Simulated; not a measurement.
# N4Li4H8, PBE: a self-consistent calculation at fixed positions

Program: an electronic-structure code (development build), plane waves with its own PAW datasets. The cell is a slab in vacuum. It was generated, and needn't be a real material.

## Input

Lengths are in Å, energies in eV and positions fractional. Keys for the starting density, mixing and convergence are left out.

```yaml
crystal:
  lattice:
    - [4.796177, 0.0, 0.0]
    - [2.40163, 9.167718, 0.0]
    - [0.0, 0.0, 19.47252565]
  atoms:
    - { symbol: "N", position: [0.768725, 0.996327, 0.49946962] }
    - { symbol: "N", position: [0.549094, 0.385456, 0.54708996] }
    - { symbol: "N", position: [0.138325, 0.203288, 0.43651246] }
    - { symbol: "N", position: [0.96434, 0.60884, 0.47982908] }
    - { symbol: Li, position: [0.730929, 0.563953, 0.55962846] }
    - { symbol: Li, position: [0.120978, 0.79631, 0.49096453] }
    - { symbol: H, position: [0.691642, 0.914638, 0.52760962] }
    - { symbol: H, position: [0.741989, 0.324917, 0.56316078] }
    - { symbol: H, position: [0.475507, 0.826154, 0.55832704] }
    - { symbol: H, position: [0.782739, 0.660954, 0.46157605] }
    - { symbol: H, position: [0.824954, 0.050802, 0.54083976] }
    - { symbol: H, position: [0.553962, 0.361538, 0.49722602] }
    - { symbol: H, position: [0.041268, 0.262548, 0.4751005] }
    - { symbol: H, position: [0.011645, 0.507693, 0.44845389] }
    - { symbol: Li, position: [0.226759, 0.568074, 0.56348754] }
    - { symbol: Li, position: [0.413718, 0.191451, 0.52836478] }
kpoints:
  mp_grid: { grid: [4, 2, 1], shift: [0.0, 0.0, 0.0] }
magnetization:
  spin_polarized: false
scf:
  occupations: { method: fermi_dirac, width: 0.0142 }
  lower_state_search: "off"
hamiltonian:
  pseudopotentials: { kind: paw }
  xc: pbe
efield:
  axis: 3
  dipole_correction: true
basis:
  ecutwfc: 420
```

## Result

- Free energy: -2479.3730 eV per cell, -154.9608 eV per atom (its zero depends on the PAW datasets)
- Energy extrapolated to zero smearing: -2479.3627 eV per cell
- Valence electrons: 40
- k-points at the start of the run: 6
- Spin: not polarised

Electrons near each atom are the smooth valence density's integral over a sphere (radii in Å: N 1.02, Li 1.40, H 0.66). The spheres may overlap, only waves up to 11 Å⁻¹ are summed, and the values aren't ionic charges.

| Atom | Electrons |
|---|---|
| N 1 | 5.03 |
| N 2 | 5.29 |
| N 3 | 4.62 |
| N 4 | 5.24 |
| Li 5 | 2.94 |
| Li 6 | 2.67 |
| H 7 | 0.86 |
| H 8 | 0.99 |
| H 9 | 0.56 |
| H 10 | 1.09 |
| H 11 | 0.96 |
| H 12 | 1.01 |
| H 13 | 1.06 |
| H 14 | 0.80 |
| Li 15 | 2.92 |
| Li 16 | 2.79 |

Long-wave Fourier components of the smooth valence density, as its integral over the cell times exp(-iG·r), in electrons:

| h k l | d, Å | Re | Im |
|---|---|---|---|
| 0 0 1 | 19.473 | -38.1 | 1.69 |
| 0 0 2 | 9.736 | 32.9 | -3.08 |
| 0 1 0 | 9.168 | -4.50 | -2.97 |
| 0 1 1 | 8.294 | 3.28 | 0.52 |
| 0 1 -1 | 8.294 | 4.87 | 4.63 |
| 0 1 2 | 6.675 | -1.66 | 2.18 |
| 0 1 -2 | 6.675 | -4.07 | -5.13 |
| 0 0 3 | 6.491 | -25.5 | 3.98 |
| 0 1 3 | 5.298 | 0.08 | -4.52 |
| 0 1 -3 | 5.298 | 2.13 | 4.42 |
| 0 0 4 | 4.868 | 17.3 | -4.30 |
| 1 1 0 | 4.641 | -2.32 | 6.45 |
| 1 0 0 | 4.640 | 2.99 | 3.48 |
| 0 2 0 | 4.584 | 1.45 | -3.96 |

This state isn't known to be the ground state.
